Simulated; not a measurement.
# Li4O4, r2SCAN: a self-consistent calculation at fixed positions

Program: an electronic-structure code (development build), plane waves with its own PAW datasets. The cell matches entry 1514084 of the Crystallography Open Database, at 0.980 times its volume per atom.

## Input

Lengths are in Å, energies in eV and positions fractional. Keys for the starting density, mixing and convergence are left out.

```yaml
crystal:
  lattice:
    - [3.12095181, 0.0, 0.0]
    - [-1.56047591, 2.70282175, 0.0]
    - [0.0, 0.0, 7.59875282]
  atoms:
    - { symbol: Li, position: [0.3333, 0.6667, 0.25] }
    - { symbol: Li, position: [0.6666, 0.3333, 0.75] }
    - { symbol: Li, position: [0.0, 0.0, 0.0] }
    - { symbol: Li, position: [0.0, 0.0, 0.5] }
    - { symbol: O, position: [0.3333, 0.6667, 0.651] }
    - { symbol: O, position: [0.6666, 0.3333, 0.151] }
    - { symbol: O, position: [0.3333, 0.6667, 0.849] }
    - { symbol: O, position: [0.6667, 0.3334, 0.349] }
kpoints:
  mp_grid: { grid: [7, 7, 3], shift: [0.0, 0.0, 0.0] }
magnetization:
  spin_polarized: false
scf:
  occupations: { method: fermi_dirac }
  lower_state_search: "off"
hamiltonian:
  pseudopotentials: { kind: paw }
  xc: r2scan
basis:
  ecutwfc: 500
```

## Result

- Free energy: -3096.6750 eV per cell, -387.0844 eV per atom (its zero depends on the PAW datasets)
- Energy extrapolated to zero smearing: -3096.6750 eV per cell
- Valence electrons: 36
- k-points at the start of the run: 74
- Spin: not polarised

Electrons near each atom are the smooth valence density's integral over a sphere (radii in Å: Li 1.40, O 0.95). The spheres may overlap, only waves up to 11 Å⁻¹ are summed, and the values aren't ionic charges.

| Atom | Electrons |
|---|---|
| Li 1 | 4.33 |
| Li 2 | 4.33 |
| Li 3 | 3.26 |
| Li 4 | 3.26 |
| O 5 | 5.73 |
| O 6 | 5.73 |
| O 7 | 5.73 |
| O 8 | 5.73 |

Long-wave Fourier components of the smooth valence density, as its integral over the cell times exp(-iG·r), in electrons:

| h k l | d, Å | Re | Im |
|---|---|---|---|
| 0 0 2 | 3.799 | -6.29 | 0.00 |
| 1 -1 0 | 2.703 | -6.39 | 0.00 |
| 1 0 0 | 2.703 | -6.39 | 0.00 |
| 0 1 0 | 2.703 | -6.39 | 0.00 |
| 1 -1 1 | 2.546 | -7.86 | 0.00 |
| 1 -1 -1 | 2.546 | 7.86 | 0.00 |
| 1 0 1 | 2.546 | 7.86 | 0.00 |
| 1 0 -1 | 2.546 | -7.87 | 0.00 |
| 0 1 1 | 2.546 | -7.86 | 0.00 |
| 0 1 -1 | 2.546 | 7.87 | 0.00 |
| 1 -1 2 | 2.202 | 6.87 | 0.00 |
| 1 -1 -2 | 2.202 | 6.87 | 0.00 |
| 1 0 2 | 2.202 | 6.87 | 0.00 |
| 1 0 -2 | 2.202 | 6.87 | 0.00 |

This state isn't known to be the ground state.
